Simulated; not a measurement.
# Cu2Al4, r2SCAN0: a self-consistent calculation at fixed positions

Program: an electronic-structure code (development build), plane waves with its own PAW datasets. The cell matches entry 9012196 of the Crystallography Open Database, at 1.042 times its volume per atom.

## Input

Lengths are in Å, energies in eV and positions fractional. Keys for the starting density, mixing and convergence are left out.

```yaml
crystal:
  lattice:
    - [0.0, 0.0, 4.943824]
    - [3.075064, -3.075064, 2.471912]
    - [3.075064, 3.075064, -2.471912]
  atoms:
    - { symbol: Cu, position: [0.25, 0.0, 0.0] }
    - { symbol: Cu, position: [0.75, 0.0, 0.0] }
    - { symbol: Al, position: [0.6581, 0.5, 0.8162] }
    - { symbol: Al, position: [0.1581, 0.1838, 0.5] }
    - { symbol: Al, position: [0.3419, 0.5, 0.1838] }
    - { symbol: Al, position: [0.8419, 0.8162, 0.5] }
kpoints:
  mp_grid: { grid: [3, 3, 3], shift: [0, 0, 0] }
magnetization:
  spin_polarized: false
scf:
  occupations: { method: gaussian, width: 0.0414 }
hamiltonian:
  pseudopotentials: { kind: paw }
  xc: r2scan0
basis:
  ecutwfc: 500
```

## Result

The hybrid ran on the mesh above. Its free energy and density were then corrected to a 5×4×4 mesh, by adding the change that an r2SCAN run showed between the two meshes.

- Free energy: -15419.5712 eV per cell, -2569.9285 eV per atom (its zero depends on the PAW datasets)
- Valence electrons: 50
- k-points at the start of the run: 6
- Spin: not polarised

Electrons near each atom are the smooth valence density's integral over a sphere (radii in Å: Cu 1.40, Al 1.40). The spheres may overlap, only waves up to 11 Å⁻¹ are summed, and the values aren't ionic charges.

| Atom | Electrons |
|---|---|
| Cu 1 | 18.91 |
| Cu 2 | 18.91 |
| Al 3 | 2.02 |
| Al 4 | 2.02 |
| Al 5 | 2.02 |
| Al 6 | 2.02 |

Long-wave Fourier components of the smooth valence density, as its integral over the cell times exp(-iG·r), in electrons:

| h k l | d, Å | Re | Im |
|---|---|---|---|
| 0 0 1 | 4.349 | 31.6 | 0.00 |
| 0 1 0 | 4.349 | 31.6 | 0.00 |
| 0 1 1 | 3.075 | 28.8 | 0.00 |
| 0 1 -1 | 3.075 | 28.8 | 0.00 |
| 2 1 -1 | 2.472 | -26.1 | 0.00 |
| 1 0 1 | 2.404 | -0.08 | 0.00 |
| 1 0 -2 | 2.404 | 0.08 | 0.00 |
| 1 1 1 | 2.404 | 0.09 | 0.00 |
| 1 1 -2 | 2.404 | -0.09 | 0.00 |
| 1 2 0 | 2.404 | -0.08 | 0.00 |
| 1 2 -1 | 2.404 | 0.09 | 0.00 |
| 1 -1 0 | 2.404 | 0.08 | 0.00 |
| 1 -1 -1 | 2.404 | -0.09 | 0.00 |
| 0 0 2 | 2.174 | 24.1 | 0.00 |

This state isn't known to be the ground state.
